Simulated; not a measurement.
# Lu2O6B2, r2SCAN: a self-consistent calculation at fixed positions

Program: an electronic-structure code (development build), plane waves with its own PAW datasets. The cell matches entry 2300379 of the Crystallography Open Database, at 1.016 times its volume per atom.

## Input

Lengths are in Å, energies in eV and positions fractional. Keys for the starting density, mixing and convergence are left out.

```yaml
crystal:
  lattice:
    - [2.470659, 4.279302, 0.0]
    - [-2.470659, 4.279302, 0.0]
    - [-2.470659, 1.426431, 5.432605]
  atoms:
    - { symbol: Lu, position: [0.0, 0.0, 0.0] }
    - { symbol: Lu, position: [0.5, 0.0, 0.5] }
    - { symbol: O, position: [0.9713, 0.7787, 0.75] }
    - { symbol: O, position: [0.25, 0.2213, 0.75] }
    - { symbol: O, position: [0.5287, 0.5, 0.75] }
    - { symbol: O, position: [0.0287, 0.2213, 0.25] }
    - { symbol: O, position: [0.75, 0.7787, 0.25] }
    - { symbol: O, position: [0.4713, 0.5, 0.25] }
    - { symbol: B, position: [0.25, 0.5, 0.75] }
    - { symbol: B, position: [0.75, 0.5, 0.25] }
kpoints:
  mp_grid: { grid: [4, 5, 4], shift: [0.5, 0.5, 0.0] }
magnetization:
  spin_polarized: false
scf:
  occupations: { method: gaussian, width: 0.0341 }
  lower_state_search: "off"
hamiltonian:
  pseudopotentials: { kind: paw }
  xc: r2scan
total_charge: -2
basis:
  ecutwfc: 500
```

## Result

- Free energy: -33200.4384 eV per cell, -3320.0438 eV per atom (its zero depends on the PAW datasets)
- Energy extrapolated to zero smearing: -33200.4365 eV per cell
- Valence electrons: 94
- k-points at the start of the run: 40
- Spin: not polarised

Electrons near each atom are the smooth valence density's integral over a sphere (radii in Å: Lu 1.40, O 0.95, B 1.15). The spheres may overlap, only waves up to 11 Å⁻¹ are summed, and the values aren't ionic charges.

| Atom | Electrons |
|---|---|
| Lu 1 | 23.27 |
| Lu 2 | 23.27 |
| O 3 | 5.98 |
| O 4 | 5.98 |
| O 5 | 5.98 |
| O 6 | 5.98 |
| O 7 | 5.98 |
| O 8 | 5.98 |
| B 9 | 5.46 |
| B 10 | 5.46 |

Long-wave Fourier components of the smooth valence density, as its integral over the cell times exp(-iG·r), in electrons:

| h k l | d, Å | Re | Im |
|---|---|---|---|
| 1 0 -1 | 3.789 | 28.9 | 0.00 |
| 1 1 1 | 3.789 | 28.9 | 0.00 |
| 0 1 0 | 3.789 | 28.9 | 0.00 |
| 0 1 2 | 2.951 | 42.3 | 0.00 |
| 1 0 1 | 2.951 | 42.3 | 0.00 |
| 1 1 -1 | 2.951 | 42.3 | 0.00 |
| 0 0 2 | 2.716 | 5.07 | 0.00 |
| 1 2 1 | 2.471 | 21.9 | 0.00 |
| 1 -1 -1 | 2.471 | 21.9 | 0.00 |
| 2 1 0 | 2.471 | 21.9 | 0.00 |
| 1 2 2 | 2.249 | 16.6 | 0.00 |
| 1 -1 0 | 2.249 | 16.6 | 0.00 |
| 1 -1 -2 | 2.249 | -16.6 | 0.00 |
| 2 1 1 | 2.249 | -16.6 | 0.00 |

This state isn't known to be the ground state.
